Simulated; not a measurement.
# Ru4Sr8, r2SCAN: a self-consistent calculation at fixed positions

Program: an electronic-structure code (development build), plane waves with its own PAW datasets. The cell is a known structure type with other elements put in, then strained and with its atoms displaced. It was generated, and needn't be a real material.

## Input

Lengths are in Å, energies in eV and positions fractional. Keys for the starting density, mixing and convergence are left out.

```yaml
crystal:
  lattice:
    - [-3.162387, 5.508749, -0.032645]
    - [3.233776, -0.024584, 11.110047]
    - [3.105903, 5.475823, 0.024635]
  atoms:
    - { symbol: Ru, position: [0.519138, 0.007324, 0.731598] }
    - { symbol: Ru, position: [0.758697, 0.518724, 0.497489] }
    - { symbol: Ru, position: [0.518488, 0.988466, 0.284103] }
    - { symbol: Ru, position: [0.238458, 0.502531, 0.552403] }
    - { symbol: Sr, position: [0.115367, 0.055895, 0.186131] }
    - { symbol: Sr, position: [0.217915, 0.418478, 0.013325] }
    - { symbol: Sr, position: [0.981417, 0.950039, 0.807373] }
    - { symbol: Sr, position: [0.732588, 0.592119, 0.004668] }
    - { symbol: Sr, position: [0.471008, 0.254473, 0.464202] }
    - { symbol: Sr, position: [0.776618, 0.239591, 0.769464] }
    - { symbol: Sr, position: [0.579485, 0.742922, 0.483057] }
    - { symbol: Sr, position: [0.179936, 0.75795, 0.283155] }
kpoints:
  mp_grid: { grid: [4, 2, 4], shift: [0.5, 0.5, 0.0] }
magnetization:
  spin_polarized: false
scf:
  occupations: { method: fermi_dirac }
  lower_state_search: "off"
hamiltonian:
  pseudopotentials: { kind: paw }
  xc: r2scan
basis:
  ecutwfc: 500
```

## Result

- Free energy: -51997.1326 eV per cell, -4333.0944 eV per atom (its zero depends on the PAW datasets)
- Energy extrapolated to zero smearing: -51996.8740 eV per cell
- Valence electrons: 144
- k-points at the start of the run: 16
- Spin: not polarised

Electrons near each atom are the smooth valence density's integral over a sphere (radii in Å: Ru 1.40, Sr 1.40). The spheres may overlap, only waves up to 11 Å⁻¹ are summed, and the values aren't ionic charges.

| Atom | Electrons |
|---|---|
| Ru 1 | 14.92 |
| Ru 2 | 14.90 |
| Ru 3 | 14.92 |
| Ru 4 | 14.90 |
| Sr 5 | 8.14 |
| Sr 6 | 8.09 |
| Sr 7 | 8.11 |
| Sr 8 | 8.07 |
| Sr 9 | 8.05 |
| Sr 10 | 8.07 |
| Sr 11 | 8.14 |
| Sr 12 | 8.09 |

Long-wave Fourier components of the smooth valence density, as its integral over the cell times exp(-iG·r), in electrons:

| h k l | d, Å | Re | Im |
|---|---|---|---|
| 0 1 0 | 11.080 | 2.14 | 2.69 |
| 0 2 0 | 5.540 | 43.7 | -4.39 |
| 1 0 1 | 5.492 | 6.45 | -0.50 |
| 1 -1 0 | 5.329 | -14.7 | -1.98 |
| 1 0 0 | 5.289 | -21.2 | 2.05 |
| 0 1 1 | 5.283 | 25.8 | -7.16 |
| 0 0 1 | 5.246 | -25.9 | 1.38 |
| 1 -1 1 | 4.923 | 2.13 | -0.72 |
| 1 1 1 | 4.918 | -3.48 | 1.00 |
| 1 -2 0 | 4.430 | -18.1 | -5.16 |
| 0 2 1 | 4.401 | -7.71 | 8.65 |
| 1 1 0 | 4.361 | -17.4 | 1.25 |
| 0 1 -1 | 4.339 | 4.88 | -1.19 |
| 1 -2 1 | 3.903 | 8.43 | -5.07 |

This state isn't known to be the ground state.
